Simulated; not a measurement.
# Cu2Bi4S8K2, PBE: a self-consistent calculation at fixed positions

Program: an electronic-structure code (development build), plane waves with its own PAW datasets. The cell is disordered. It was generated, and needn't be a real material.

## Input

Lengths are in Å, energies in eV and positions fractional. Keys for the starting density, mixing and convergence are left out.

```yaml
crystal:
  lattice:
    - [6.857611, -1.180963, 1.198786]
    - [-0.856061, 7.064029, 0.266376]
    - [-0.939906, 0.617362, 8.289601]
  atoms:
    - { symbol: Cu, position: [0.330429, 0.339647, 0.083709] }
    - { symbol: Cu, position: [0.988776, 0.432383, 0.224698] }
    - { symbol: Bi, position: [0.156814, 0.626818, 0.893249] }
    - { symbol: Bi, position: [0.341558, 0.292163, 0.721106] }
    - { symbol: S, position: [0.675043, 0.736163, 0.634261] }
    - { symbol: S, position: [0.167627, 0.221028, 0.428015] }
    - { symbol: S, position: [0.443123, 0.030094, 0.989922] }
    - { symbol: S, position: [0.174132, 0.823769, 0.204337] }
    - { symbol: Bi, position: [0.881696, 0.003466, 0.055921] }
    - { symbol: Bi, position: [0.246868, 0.641057, 0.507906] }
    - { symbol: S, position: [0.915902, 0.899795, 0.388648] }
    - { symbol: S, position: [0.738557, 0.605488, 0.918376] }
    - { symbol: K, position: [0.833919, 0.287984, 0.700134] }
    - { symbol: K, position: [0.558313, 0.096053, 0.342865] }
    - { symbol: S, position: [0.521148, 0.66741, 0.241559] }
    - { symbol: S, position: [0.443836, 0.934479, 0.711125] }
kpoints:
  mp_grid: { grid: [3, 3, 2], shift: [0.5, 0.0, 0.5] }
magnetization:
  spin_polarized: false
scf:
  occupations: { method: fermi_dirac }
  lower_state_search: "off"
hamiltonian:
  pseudopotentials: { kind: paw }
  xc: pbe
basis:
  ecutwfc: 420
```

## Result

- Free energy: -73124.5856 eV per cell, -4570.2866 eV per atom (its zero depends on the PAW datasets)
- Energy extrapolated to zero smearing: -73124.4450 eV per cell
- Valence electrons: 164
- k-points at the start of the run: 9
- Spin: not polarised

Electrons near each atom are the smooth valence density's integral over a sphere (radii in Å: Cu 1.40, Bi 1.40, S 1.32, K 1.40). The spheres may overlap, only waves up to 11 Å⁻¹ are summed, and the values aren't ionic charges.

| Atom | Electrons |
|---|---|
| Cu 1 | 18.05 |
| Cu 2 | 18.08 |
| Bi 3 | 12.70 |
| Bi 4 | 12.75 |
| S 5 | 5.05 |
| S 6 | 5.12 |
| S 7 | 5.15 |
| S 8 | 5.13 |
| Bi 9 | 12.60 |
| Bi 10 | 12.74 |
| S 11 | 5.08 |
| S 12 | 5.04 |
| K 13 | 7.88 |
| K 14 | 7.88 |
| S 15 | 5.06 |
| S 16 | 5.23 |

Long-wave Fourier components of the smooth valence density, as its integral over the cell times exp(-iG·r), in electrons:

| h k l | d, Å | Re | Im |
|---|---|---|---|
| 0 0 1 | 8.271 | 17.1 | -12.7 |
| 0 1 0 | 6.774 | -19.0 | -11.6 |
| 1 0 0 | 6.762 | 7.51 | -30.3 |
| 1 -1 0 | 5.658 | -5.96 | 19.0 |
| 0 1 1 | 5.650 | -7.46 | -8.00 |
| 1 0 1 | 5.467 | 7.38 | -18.2 |
| 1 0 -1 | 5.030 | 3.41 | 13.8 |
| 0 1 -1 | 4.909 | 1.35 | -9.91 |
| 1 -1 -1 | 4.778 | 4.84 | -5.45 |
| 1 -1 1 | 4.569 | 21.3 | -0.84 |
| 1 1 0 | 4.222 | -18.8 | 27.7 |
| 0 0 2 | 4.136 | -6.33 | -16.0 |
| 1 1 1 | 3.997 | -6.78 | 20.2 |
| 0 1 2 | 3.777 | -6.97 | 19.8 |

This state isn't known to be the ground state.
